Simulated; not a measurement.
# CuS, PBE +U: a self-consistent calculation at fixed positions

Program: an electronic-structure code (development build), plane waves with its own PAW datasets. The cell is a known structure type with other elements put in, at an estimated volume. It was generated, and needn't be a real material.

## Input

Lengths are in Å, energies in eV and positions fractional. Keys for the starting density, mixing and convergence are left out.

```yaml
crystal:
  lattice:
    - [0.0, 2.70405717, 2.70405717]
    - [2.70405717, 0.0, 2.70405717]
    - [2.70405717, 2.70405717, 0.0]
  atoms:
    - { symbol: Cu, position: [0.0, 0.0, 0.0], spin: 1.0 }
    - { symbol: S, position: [0.25, 0.25, 0.25] }
kpoints:
  mp_grid: { grid: [6, 6, 6], shift: [0.0, 0.0, 0.0] }
magnetization:
  spin_polarized: true
scf:
  occupations: { method: fermi_dirac }
hamiltonian:
  pseudopotentials: { kind: paw }
  xc: pbe
  hubbard:
    projectors: all-electron-ortho-atomic
    sites: [{ species: Cu, l: d, u_eff: 2.66 }]
basis:
  ecutwfc: 420
```

## Result

- Free energy: -7527.0721 eV per cell, -3763.5360 eV per atom (its zero depends on the PAW datasets)
- Energy extrapolated to zero smearing: -7527.0392 eV per cell
- Valence electrons: 25
- k-points at the start of the run: 16
- Spin: collinear, with every site's spin moment under 0.01 μB

Electrons near each atom are the smooth valence density's integral over a sphere (radii in Å: Cu 1.40, S 1.32). The spheres may overlap, only waves up to 11 Å⁻¹ are summed, and the values aren't ionic charges.

| Atom | Electrons |
|---|---|
| Cu 1 | 18.59 |
| S 2 | 5.27 |

Eigenvalues of the Hubbard occupation matrices (spin up; spin down):

- Cu 1 3d: 0.95 0.95 0.95 0.99 0.99; 0.95 0.95 0.95 0.99 0.99

Long-wave Fourier components of the smooth valence density, as its integral over the cell times exp(-iG·r), in electrons:

| h k l | d, Å | Re | Im |
|---|---|---|---|
| 0 0 1 | 3.122 | 14.8 | -2.74 |
| 0 1 0 | 3.122 | 14.8 | -2.74 |
| 1 0 0 | 3.122 | 14.8 | -2.74 |
| 1 1 1 | 3.122 | 14.8 | 2.74 |
| 0 1 1 | 2.704 | 11.7 | 0.00 |
| 1 0 1 | 2.704 | 11.7 | 0.00 |
| 1 1 0 | 2.704 | 11.7 | 0.00 |
| 0 1 -1 | 1.912 | 11.6 | 0.00 |
| 1 0 -1 | 1.912 | 11.6 | 0.00 |
| 1 1 2 | 1.912 | 11.6 | 0.00 |
| 1 2 1 | 1.912 | 11.6 | 0.00 |
| 1 -1 0 | 1.912 | 11.6 | 0.00 |
| 2 1 1 | 1.912 | 11.6 | 0.00 |
| 1 1 -1 | 1.631 | 9.43 | -0.14 |

This state isn't known to be the ground state.
